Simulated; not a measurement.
# O4CaSbLi2, r2SCAN0: a self-consistent calculation at fixed positions

Program: an electronic-structure code (development build), plane waves with its own PAW datasets. The cell is a known structure type with other elements put in, at an estimated volume. It was generated, and needn't be a real material.

## Input

Lengths are in Å, energies in eV and positions fractional. Keys for the starting density, mixing and convergence are left out.

```yaml
crystal:
  lattice:
    - [-2.698721, 2.698721, 3.461985]
    - [2.698721, -2.698721, 3.461985]
    - [2.698721, 2.698721, -3.461985]
  atoms:
    - { symbol: O, position: [0.348, 0.348, 0.398] }
    - { symbol: O, position: [0.652, 0.05, 0.0] }
    - { symbol: O, position: [0.95, 0.95, 0.602] }
    - { symbol: O, position: [0.05, 0.652, 0.0] }
    - { symbol: Ca, position: [0.5, 0.5, 0.0] }
    - { symbol: Sb, position: [0.0, 0.0, 0.0] }
    - { symbol: Li, position: [0.75, 0.25, 0.5] }
    - { symbol: Li, position: [0.25, 0.75, 0.5] }
kpoints:
  mp_grid: { grid: [3, 3, 3], shift: [0, 0, 0] }
magnetization:
  spin_polarized: false
scf:
  occupations: { method: fermi_dirac }
hamiltonian:
  pseudopotentials: { kind: paw }
  xc: r2scan0
basis:
  ecutwfc: 500
```

## Result

The hybrid ran on the mesh above. Its free energy and density were then corrected to a 4×4×5 mesh, by adding the change that an r2SCAN run showed between the two meshes.

- Free energy: -11007.7334 eV per cell, -1375.9667 eV per atom (its zero depends on the PAW datasets)
- Valence electrons: 55
- k-points at the start of the run: 6
- Spin: not polarised

Electrons near each atom are the smooth valence density's integral over a sphere (radii in Å: O 0.95, Ca 1.40, Sb 1.40, Li 1.40). The spheres may overlap, only waves up to 11 Å⁻¹ are summed, and the values aren't ionic charges.

| Atom | Electrons |
|---|---|
| O 1 | 5.82 |
| O 2 | 5.82 |
| O 3 | 5.82 |
| O 4 | 5.82 |
| Ca 5 | 8.32 |
| Sb 6 | 14.59 |
| Li 7 | 3.21 |
| Li 8 | 3.21 |

Long-wave Fourier components of the smooth valence density, as its integral over the cell times exp(-iG·r), in electrons:

| h k l | d, Å | Re | Im |
|---|---|---|---|
| 0 1 0 | 4.257 | 7.88 | 0.00 |
| 0 1 -1 | 4.257 | 7.88 | 0.00 |
| 1 0 0 | 4.257 | 7.88 | 0.00 |
| 1 0 -1 | 4.257 | 7.88 | 0.00 |
| 0 0 1 | 3.817 | 14.8 | 0.00 |
| 1 -1 0 | 3.817 | 14.8 | 0.00 |
| 1 1 -1 | 3.462 | 5.90 | 0.00 |
| 1 -1 -1 | 2.699 | 2.99 | 0.00 |
| 1 -1 1 | 2.699 | 2.99 | 0.00 |
| 0 2 -1 | 2.564 | 15.5 | -14.0 |
| 1 1 0 | 2.564 | 15.5 | 14.0 |
| 1 1 -2 | 2.564 | 15.5 | 14.0 |
| 2 0 -1 | 2.564 | 15.5 | -14.0 |
| 0 1 1 | 2.279 | 0.41 | 6.62 |

This state isn't known to be the ground state.
